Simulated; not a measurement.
# Rb2CrCl4, PBE: a self-consistent calculation at fixed positions

Program: an electronic-structure code (development build), plane waves with its own PAW datasets. The cell is a slab in vacuum. It was generated, and needn't be a real material.

## Input

Lengths are in Å, energies in eV and positions fractional. Keys for the starting density, mixing and convergence are left out.

```yaml
crystal:
  lattice:
    - [5.140643, 0.0, 0.0]
    - [-0.020913, -5.160821, 0.0]
    - [0.0, 0.0, 16.522847]
  atoms:
    - { symbol: Rb, position: [0.558595, 0.58338, 0.202185] }
    - { symbol: Rb, position: [0.076384, 0.069934, 0.413926] }
    - { symbol: Cr, position: [0.07082, 0.089093, 0.064139] }
    - { symbol: Cl, position: [0.560179, 0.080004, 0.399934] }
    - { symbol: Cl, position: [0.067285, 0.591193, 0.397842] }
    - { symbol: Cl, position: [0.065331, 0.580878, 0.212742] }
    - { symbol: Cl, position: [0.582818, 0.083462, 0.209532] }
kpoints:
  mp_grid: { grid: [4, 4, 1], shift: [0.5, 0.0, 0.0] }
magnetization:
  spin_polarized: false
scf:
  occupations: { method: fermi_dirac }
  lower_state_search: "off"
hamiltonian:
  pseudopotentials: { kind: paw }
  xc: pbe
basis:
  ecutwfc: 420
```

## Result

- Free energy: -14225.3006 eV per cell, -2032.1858 eV per atom (its zero depends on the PAW datasets)
- Energy extrapolated to zero smearing: -14224.8811 eV per cell
- Valence electrons: 60
- k-points at the start of the run: 8
- Spin: not polarised

Electrons near each atom are the smooth valence density's integral over a sphere (radii in Å: Rb 1.40, Cr 1.40, Cl 1.28). The spheres may overlap, only waves up to 11 Å⁻¹ are summed, and the values aren't ionic charges.

| Atom | Electrons |
|---|---|
| Rb 1 | 7.74 |
| Rb 2 | 7.69 |
| Cr 3 | 12.49 |
| Cl 4 | 6.20 |
| Cl 5 | 6.19 |
| Cl 6 | 6.22 |
| Cl 7 | 6.20 |

Long-wave Fourier components of the smooth valence density, as its integral over the cell times exp(-iG·r), in electrons:

| h k l | d, Å | Re | Im |
|---|---|---|---|
| 0 0 1 | 16.523 | -0.16 | -39.8 |
| 0 0 2 | 8.261 | -1.53 | -0.60 |
| 0 0 3 | 5.508 | -5.00 | -16.2 |
| 0 1 0 | 5.161 | 10.2 | -5.41 |
| 1 0 0 | 5.141 | 10.3 | -5.32 |
| 0 1 1 | 4.926 | 1.77 | -4.18 |
| 0 1 -1 | 4.926 | 2.88 | -1.22 |
| 1 0 1 | 4.909 | 2.22 | -2.59 |
| 1 0 -1 | 4.909 | 4.01 | 0.51 |
| 0 1 2 | 4.377 | 12.8 | -6.83 |
| 0 1 -2 | 4.377 | 14.4 | -8.60 |
| 1 0 2 | 4.365 | 14.3 | -6.24 |
| 1 0 -2 | 4.365 | 12.8 | -7.29 |
| 0 0 4 | 4.131 | -4.34 | 13.3 |

This state isn't known to be the ground state.
